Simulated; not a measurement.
# Ni2Si2Pr, PBE: a self-consistent calculation at fixed positions

Program: an electronic-structure code (development build), plane waves with its own PAW datasets. The cell is a known structure type with other elements put in, then strained and with its atoms displaced. It was generated, and needn't be a real material.

## Input

Lengths are in Å, energies in eV and positions fractional. Keys for the starting density, mixing and convergence are left out.

```yaml
crystal:
  lattice:
    - [-0.031963, 4.340843, 0.024324]
    - [4.228087, -0.031963, -0.019068]
    - [2.120997, 2.125184, -4.979609]
  atoms:
    - { symbol: Ni, position: [0.746275, 0.253148, 0.503458] }
    - { symbol: Ni, position: [0.260512, 0.770545, 0.516946] }
    - { symbol: Si, position: [0.363215, 0.367328, 0.261268] }
    - { symbol: Si, position: [0.614492, 0.624698, 0.757403] }
    - { symbol: Pr, position: [0.9848, 0.015489, 0.986158] }
kpoints:
  mp_grid: { grid: [5, 5, 4], shift: [0.0, 0.0, 0.0] }
magnetization:
  spin_polarized: false
scf:
  occupations: { method: fermi_dirac }
  lower_state_search: "off"
hamiltonian:
  pseudopotentials: { kind: paw }
  xc: pbe
basis:
  ecutwfc: 420
```

## Result

- Free energy: -19888.3524 eV per cell, -3977.6705 eV per atom (its zero depends on the PAW datasets)
- Energy extrapolated to zero smearing: -19888.1006 eV per cell
- Valence electrons: 57
- k-points at the start of the run: 51
- Spin: not polarised

Electrons near each atom are the smooth valence density's integral over a sphere (radii in Å: Ni 1.38, Si 1.40, Pr 1.40). The spheres may overlap, only waves up to 11 Å⁻¹ are summed, and the values aren't ionic charges.

| Atom | Electrons |
|---|---|
| Ni 1 | 17.59 |
| Ni 2 | 17.62 |
| Si 3 | 3.39 |
| Si 4 | 3.43 |
| Pr 5 | 10.34 |

Long-wave Fourier components of the smooth valence density, as its integral over the cell times exp(-iG·r), in electrons:

| h k l | d, Å | Re | Im |
|---|---|---|---|
| 0 0 1 | 4.982 | -23.0 | 2.88 |
| 1 0 0 | 3.996 | 3.58 | 0.59 |
| 1 0 1 | 3.963 | 7.49 | 1.15 |
| 0 1 1 | 3.904 | 1.95 | 0.42 |
| 0 1 0 | 3.879 | 6.56 | -0.93 |
| 1 -1 0 | 3.051 | -19.7 | -0.27 |
| 1 1 1 | 3.006 | -19.0 | 4.89 |
| 1 0 -1 | 2.652 | 5.60 | 0.17 |
| 1 0 2 | 2.623 | 2.01 | 1.65 |
| 0 1 2 | 2.623 | 8.83 | -0.45 |
| 1 -1 -1 | 2.619 | 29.5 | 3.43 |
| 0 1 -1 | 2.600 | 4.91 | -0.72 |
| 1 -1 1 | 2.585 | 29.2 | 0.92 |
| 1 1 0 | 2.576 | 29.1 | -2.42 |

This state isn't known to be the ground state.
